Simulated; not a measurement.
# K2H2F4C, revPBE: a self-consistent calculation at fixed positions

Program: an electronic-structure code (development build), plane waves with its own PAW datasets. The cell is a crystal's, with a point defect. It was generated, and needn't be a real material.

## Input

Lengths are in Å, energies in eV and positions fractional. Keys for the starting density, mixing and convergence are left out.

```yaml
crystal:
  lattice:
    - [-2.85834, 2.86904, 3.419605]
    - [2.823054, -2.921842, 3.434189]
    - [2.801044, 2.864547, -3.463568]
  atoms:
    - { symbol: K, position: [0.996261, 0.995926, 0.988124] }
    - { symbol: K, position: [0.499776, 0.494187, 0.992839] }
    - { symbol: H, position: [0.494996, 0.002425, 0.501943] }
    - { symbol: H, position: [0.004622, 0.50238, 0.499966] }
    - { symbol: F, position: [0.640862, 0.145318, 0.785061] }
    - { symbol: F, position: [0.141203, 0.364302, 0.505133] }
    - { symbol: F, position: [0.376078, 0.863268, 0.228099] }
    - { symbol: F, position: [0.866954, 0.644043, 0.508117] }
    - { symbol: C, position: [0.647735, 0.19043, 0.332069] }
kpoints:
  mp_grid: { grid: [4, 4, 5], shift: [0.0, 0.0, 0.5] }
magnetization:
  spin_polarized: false
scf:
  occupations: { method: fermi_dirac }
  lower_state_search: "off"
hamiltonian:
  pseudopotentials: { kind: paw }
  xc: revpbe
total_charge: -2
basis:
  ecutwfc: 420
```

## Result

- Free energy: -6584.9186 eV per cell, -731.6576 eV per atom (its zero depends on the PAW datasets)
- Energy extrapolated to zero smearing: -6584.9072 eV per cell
- Valence electrons: 54
- k-points at the start of the run: 42
- Spin: not polarised

Electrons near each atom are the smooth valence density's integral over a sphere (radii in Å: K 1.40, H 0.66, F 0.96, C 1.06). The spheres may overlap, only waves up to 11 Å⁻¹ are summed, and the values aren't ionic charges.

| Atom | Electrons |
|---|---|
| K 1 | 8.33 |
| K 2 | 8.36 |
| H 3 | 1.03 |
| H 4 | 0.99 |
| F 5 | 6.89 |
| F 6 | 6.89 |
| F 7 | 6.91 |
| F 8 | 6.89 |
| C 9 | 3.54 |

Long-wave Fourier components of the smooth valence density, as its integral over the cell times exp(-iG·r), in electrons:

| h k l | d, Å | Re | Im |
|---|---|---|---|
| 0 1 -1 | 4.431 | 2.20 | 2.37 |
| 1 0 -1 | 4.370 | -1.87 | -3.26 |
| 1 0 0 | 4.364 | -2.37 | 3.18 |
| 0 1 0 | 4.324 | 1.18 | -3.42 |
| 1 -1 0 | 4.056 | -1.69 | -0.76 |
| 0 0 1 | 3.974 | -0.27 | -1.40 |
| 1 1 -1 | 3.426 | 32.6 | -0.65 |
| 1 -1 1 | 2.866 | 8.14 | 2.43 |
| 1 -1 -1 | 2.812 | 7.55 | -2.17 |
| 0 2 -1 | 2.622 | 1.80 | -0.70 |
| 1 1 -2 | 2.619 | 0.85 | -2.66 |
| 2 0 -1 | 2.613 | 1.55 | 0.66 |
| 1 1 0 | 2.572 | 0.55 | 2.81 |
| 1 -2 1 | 2.417 | 13.7 | 0.72 |

This state isn't known to be the ground state.
